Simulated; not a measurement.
# P8Pa6, a composed functional: a self-consistent calculation at fixed positions

Program: an electronic-structure code (development build), plane waves with its own PAW datasets. The cell is strained, with displaced atoms. It was generated, and needn't be a real material.

## Input

Lengths are in Å, energies in eV and positions fractional. Keys for the starting density, mixing and convergence are left out.

```yaml
crystal:
  lattice:
    - [-4.044788, 4.000812, 4.033642]
    - [4.112554, -4.26734, 4.367936]
    - [4.081145, 4.303697, -4.30017]
  atoms:
    - { symbol: P, position: [0.156661, 0.190971, 0.174103] }
    - { symbol: P, position: [0.824207, 0.479833, 0.981389] }
    - { symbol: P, position: [0.478733, 0.989115, 0.317616] }
    - { symbol: P, position: [0.982212, 0.837659, 0.498544] }
    - { symbol: P, position: [0.309657, 0.513932, 0.972607] }
    - { symbol: P, position: [0.666524, 0.650755, 0.645559] }
    - { symbol: P, position: [0.011939, 0.338223, 0.48171] }
    - { symbol: P, position: [0.499263, 0.021254, 0.832219] }
    - { symbol: Pa, position: [0.240893, 0.636199, 0.375984] }
    - { symbol: Pa, position: [0.382832, 0.286439, 0.636613] }
    - { symbol: Pa, position: [0.766834, 0.864643, 0.15266] }
    - { symbol: Pa, position: [0.121764, 0.749011, 0.841207] }
    - { symbol: Pa, position: [0.589258, 0.345957, 0.242614] }
    - { symbol: Pa, position: [0.871068, 0.111275, 0.732043] }
kpoints:
  mp_grid: { grid: [3, 3, 3], shift: [0.5, 0.0, 0.5] }
magnetization:
  spin_polarized: false
scf:
  occupations: { method: fermi_dirac }
  lower_state_search: "off"
hamiltonian:
  pseudopotentials: { kind: paw }
  xc: { exchange: slater, correlation: lyp }
basis:
  ecutwfc: 420
```

## Result

- Free energy: -84620.4558 eV per cell, -6044.3183 eV per atom (its zero depends on the PAW datasets)
- Energy extrapolated to zero smearing: -84620.1543 eV per cell
- Valence electrons: 118
- k-points at the start of the run: 14
- Spin: not polarised

Electrons near each atom are the smooth valence density's integral over a sphere (radii in Å: P 1.39, Pa 1.40). The spheres may overlap, only waves up to 11 Å⁻¹ are summed, and the values aren't ionic charges.

| Atom | Electrons |
|---|---|
| P 1 | 4.75 |
| P 2 | 4.70 |
| P 3 | 4.68 |
| P 4 | 4.91 |
| P 5 | 4.75 |
| P 6 | 4.79 |
| P 7 | 4.80 |
| P 8 | 4.68 |
| Pa 9 | 9.75 |
| Pa 10 | 9.82 |
| Pa 11 | 9.75 |
| Pa 12 | 9.78 |
| Pa 13 | 9.78 |
| Pa 14 | 9.77 |

Long-wave Fourier components of the smooth valence density, as the integral over the cell of the density times exp(-iG·r), in electrons:

| h k l | d, Å | Re | Im |
|---|---|---|---|
| 0 1 -1 | 6.095 | 0.25 | 0.36 |
| 0 1 0 | 5.911 | -1.17 | -0.23 |
| 0 0 1 | 5.856 | -3.44 | 0.81 |
| 1 0 -1 | 5.812 | -2.01 | -1.34 |
| 1 -1 0 | 5.800 | 1.94 | -0.44 |
| 1 0 0 | 5.717 | 0.38 | -1.49 |
| 1 1 -1 | 4.194 | -1.14 | -4.90 |
| 1 -1 1 | 4.146 | -0.54 | -2.05 |
| 1 -1 -1 | 4.096 | -1.85 | -1.21 |
| 0 2 -1 | 3.494 | -4.82 | 5.74 |
| 1 1 -2 | 3.464 | -5.40 | -15.9 |
| 0 1 -2 | 3.460 | 2.31 | 10.2 |
| 1 -2 1 | 3.457 | -5.02 | -17.8 |
| 1 -2 0 | 3.408 | 3.76 | 12.5 |

This state isn't known to be the ground state.
